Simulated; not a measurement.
# ScMo4, a composed functional: a self-consistent calculation at fixed positions

Program: an electronic-structure code (development build), plane waves with its own PAW datasets. The cell is a known structure type with other elements put in, at an estimated volume. It was generated, and needn't be a real material.

## Input

Lengths are in Å, energies in eV and positions fractional. Keys for the starting density, mixing and convergence are left out.

```yaml
crystal:
  lattice:
    - [0.0, 0.0, 3.969659]
    - [3.185529, -3.185529, 1.98483]
    - [3.185529, 3.185529, -1.98483]
  atoms:
    - { symbol: Sc, position: [0.0, 0.0, 0.0] }
    - { symbol: Mo, position: [0.4, 0.8, 0.6] }
    - { symbol: Mo, position: [0.2, 0.4, 0.8] }
    - { symbol: Mo, position: [0.6, 0.2, 0.4] }
    - { symbol: Mo, position: [0.8, 0.6, 0.2] }
kpoints:
  mp_grid: { grid: [5, 4, 4], shift: [0.5, 0.0, 0.0] }
magnetization:
  spin_polarized: false
scf:
  occupations: { method: cold, width: 0.0533 }
  lower_state_search: "off"
hamiltonian:
  pseudopotentials: { kind: paw }
  xc:
    exchange: { pbe: { weight: 1.0, kappa: 0.75, mu: 0.1902 } }
    correlation: pbe
basis:
  ecutwfc: 420
```

## Result

- Free energy: -21866.8943 eV per cell, -4373.3789 eV per atom (its zero depends on the PAW datasets)
- Energy extrapolated to zero smearing: -21866.8940 eV per cell
- Valence electrons: 67
- k-points at the start of the run: 42
- Spin: not polarised

Electrons near each atom are the smooth valence density's integral over a sphere (radii in Å: Sc 1.40, Mo 1.40). The spheres may overlap, only waves up to 11 Å⁻¹ are summed, and the values aren't ionic charges.

| Atom | Electrons |
|---|---|
| Sc 1 | 10.08 |
| Mo 2 | 12.82 |
| Mo 3 | 12.82 |
| Mo 4 | 12.82 |
| Mo 5 | 12.82 |

Long-wave Fourier components of the smooth valence density, as its integral over the cell times exp(-iG·r), in electrons:

| h k l | d, Å | Re | Im |
|---|---|---|---|
| 0 0 1 | 4.505 | -2.18 | 0.00 |
| 0 1 0 | 4.505 | -2.18 | 0.00 |
| 1 0 -1 | 3.369 | -1.68 | 0.00 |
| 1 1 0 | 3.369 | -1.68 | 0.00 |
| 1 1 -1 | 3.369 | -1.67 | 0.00 |
| 1 0 0 | 3.369 | -1.68 | 0.00 |
| 0 1 1 | 3.186 | -1.50 | 0.00 |
| 0 1 -1 | 3.186 | -1.50 | 0.00 |
| 1 0 1 | 2.315 | 27.0 | 0.00 |
| 1 0 -2 | 2.315 | -0.62 | 0.00 |
| 1 1 1 | 2.315 | -0.60 | 0.00 |
| 1 1 -2 | 2.315 | 27.0 | 0.00 |
| 1 2 0 | 2.315 | 27.0 | 0.00 |
| 1 2 -1 | 2.315 | -0.61 | 0.00 |

This state isn't known to be the ground state.
